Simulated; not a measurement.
# Cu2Al2Cl8, a composed functional: a self-consistent calculation at fixed positions

Program: an electronic-structure code (development build), plane waves with its own PAW datasets. The cell is a known structure type with other elements put in, at an estimated volume. It was generated, and needn't be a real material.

## Input

Lengths are in Å, energies in eV and positions fractional. Keys for the starting density, mixing and convergence are left out.

```yaml
crystal:
  lattice:
    - [5.486413, 0.0, 0.0]
    - [0.0, 5.486413, 0.0]
    - [0.0, 0.0, 10.150069]
  atoms:
    - { symbol: Cu, position: [0.5, 0.5, 0.5] }
    - { symbol: Cu, position: [0.5, 0.5, 0.0] }
    - { symbol: Al, position: [0.5, 0.0, 0.25] }
    - { symbol: Al, position: [0.0, 0.5, 0.75] }
    - { symbol: Cl, position: [0.74091, 0.22883, 0.37257] }
    - { symbol: Cl, position: [0.22883, 0.25909, 0.62743] }
    - { symbol: Cl, position: [0.25909, 0.77117, 0.37257] }
    - { symbol: Cl, position: [0.77117, 0.74091, 0.62743] }
    - { symbol: Cl, position: [0.74091, 0.77117, 0.12743] }
    - { symbol: Cl, position: [0.22883, 0.74091, 0.87257] }
    - { symbol: Cl, position: [0.25909, 0.22883, 0.12743] }
    - { symbol: Cl, position: [0.77117, 0.25909, 0.87257] }
kpoints:
  mp_grid: { grid: [4, 4, 2], shift: [0.5, 0.5, 0.0] }
magnetization:
  spin_polarized: false
scf:
  occupations: { method: cold, width: 0.026 }
  lower_state_search: "off"
hamiltonian:
  pseudopotentials: { kind: paw }
  xc: { exchange: { b88: 0.85, rpbe: 0.15 }, correlation: pbesol }
basis:
  ecutwfc: 420
```

## Result

- Free energy: -23065.3211 eV per cell, -1922.1101 eV per atom (its zero depends on the PAW datasets)
- Energy extrapolated to zero smearing: -23065.3211 eV per cell
- Valence electrons: 100
- k-points at the start of the run: 6
- Spin: not polarised

Electrons near each atom are the smooth valence density's integral over a sphere (radii in Å: Cu 1.40, Al 1.40, Cl 1.28). The spheres may overlap, only waves up to 11 Å⁻¹ are summed, and the values aren't ionic charges.

| Atom | Electrons |
|---|---|
| Cu 1 | 18.43 |
| Cu 2 | 18.43 |
| Al 3 | 2.50 |
| Al 4 | 2.50 |
| Cl 5 | 6.27 |
| Cl 6 | 6.27 |
| Cl 7 | 6.27 |
| Cl 8 | 6.27 |
| Cl 9 | 6.27 |
| Cl 10 | 6.27 |
| Cl 11 | 6.27 |
| Cl 12 | 6.27 |

Long-wave Fourier components of the smooth valence density, as its integral over the cell times exp(-iG·r), in electrons:

| h k l | d, Å | Re | Im |
|---|---|---|---|
| 0 1 0 | 5.486 | -32.9 | 0.00 |
| 1 0 0 | 5.486 | -32.9 | 0.00 |
| 0 0 2 | 5.075 | 29.7 | 0.00 |
| 0 1 1 | 4.827 | 0.00 | -5.67 |
| 0 1 -1 | 4.827 | 0.00 | 5.67 |
| 1 0 1 | 4.827 | 0.00 | 5.67 |
| 1 0 -1 | 4.827 | 0.00 | -5.67 |
| 1 1 0 | 3.880 | 30.0 | 0.00 |
| 1 -1 0 | 3.880 | 30.0 | 0.00 |
| 0 1 2 | 3.725 | -31.6 | 0.00 |
| 0 1 -2 | 3.725 | -31.6 | 0.00 |
| 1 0 2 | 3.725 | -31.6 | 0.00 |
| 1 0 -2 | 3.725 | -31.6 | 0.00 |
| 1 1 2 | 3.082 | 30.5 | 28.9 |

This state isn't known to be the ground state.
